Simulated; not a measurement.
# Be2Li2Sb2Os2Ga4, a composed functional: a self-consistent calculation at fixed positions

Program: an electronic-structure code (development build), plane waves with its own PAW datasets. The cell is a stack of two films. It was generated, and needn't be a real material.

## Input

Lengths are in Å, energies in eV and positions fractional. Keys for the starting density, mixing and convergence are left out.

```yaml
crystal:
  lattice:
    - [4.504403, 0.054264, -0.032322]
    - [-2.299293, -3.747069, -0.066116]
    - [-0.08303, 0.243548, 11.3583]
  atoms:
    - { symbol: Be, position: [0.878908, 0.295014, 0.377879] }
    - { symbol: Be, position: [0.301733, 0.996318, 0.116213] }
    - { symbol: Li, position: [0.535226, 0.585457, 0.464541] }
    - { symbol: Li, position: [0.590866, 0.634367, 0.178148] }
    - { symbol: Sb, position: [0.878202, 0.267261, 0.045452] }
    - { symbol: Sb, position: [0.215403, 0.915769, 0.301427] }
    - { symbol: Os, position: [0.877806, 0.84578, 0.638168] }
    - { symbol: Os, position: [0.352714, 0.270734, 0.841775] }
    - { symbol: Ga, position: [0.093008, 0.389426, 0.647613] }
    - { symbol: Ga, position: [0.505607, 0.134822, 0.627782] }
    - { symbol: Ga, position: [0.97577, 0.702154, 0.863861] }
    - { symbol: Ga, position: [0.603423, 0.909761, 0.848799] }
kpoints:
  mp_grid: { grid: [5, 5, 2], shift: [0.5, 0.5, 0.5] }
magnetization:
  spin_polarized: false
scf:
  occupations: { method: fermi_dirac }
  lower_state_search: "off"
hamiltonian:
  pseudopotentials: { kind: paw }
  xc: { exchange: r2scan, correlation: pbe }
basis:
  ecutwfc: 500
```

## Result

- Free energy: -51538.3886 eV per cell, -4294.8657 eV per atom (its zero depends on the PAW datasets)
- Energy extrapolated to zero smearing: -51538.3378 eV per cell
- Valence electrons: 124
- k-points at the start of the run: 25
- Spin: not polarised

Electrons near each atom are the smooth valence density's integral over a sphere (radii in Å: Be 1.31, Li 1.40, Sb 1.40, Os 1.40, Ga 1.40). The spheres may overlap, only waves up to 11 Å⁻¹ are summed, and the values aren't ionic charges.

| Atom | Electrons |
|---|---|
| Be 1 | 1.45 |
| Be 2 | 2.05 |
| Li 3 | 2.99 |
| Li 4 | 2.74 |
| Sb 5 | 13.27 |
| Sb 6 | 13.33 |
| Os 7 | 15.39 |
| Os 8 | 15.34 |
| Ga 9 | 13.10 |
| Ga 10 | 12.56 |
| Ga 11 | 12.93 |
| Ga 12 | 12.76 |

Long-wave Fourier components of the smooth valence density, as its integral over the cell times exp(-iG·r), in electrons:

| h k l | d, Å | Re | Im |
|---|---|---|---|
| 0 0 1 | 11.349 | 5.42 | 40.2 |
| 0 0 2 | 5.675 | -15.2 | -1.45 |
| 1 -1 0 | 3.895 | -2.49 | -8.70 |
| 1 0 0 | 3.809 | 7.96 | -0.46 |
| 0 0 3 | 3.783 | 9.19 | 22.2 |
| 0 1 0 | 3.716 | 14.8 | -4.00 |
| 1 -1 1 | 3.695 | -9.21 | 13.7 |
| 1 -1 -1 | 3.673 | -2.10 | -3.77 |
| 1 0 -1 | 3.650 | 9.09 | 8.50 |
| 0 1 -1 | 3.579 | -8.01 | -4.24 |
| 1 0 1 | 3.573 | -4.86 | 5.48 |
| 0 1 1 | 3.487 | 0.50 | -4.25 |
| 1 -1 2 | 3.226 | 7.21 | 15.1 |
| 1 0 -2 | 3.216 | -7.25 | 23.9 |

This state isn't known to be the ground state.
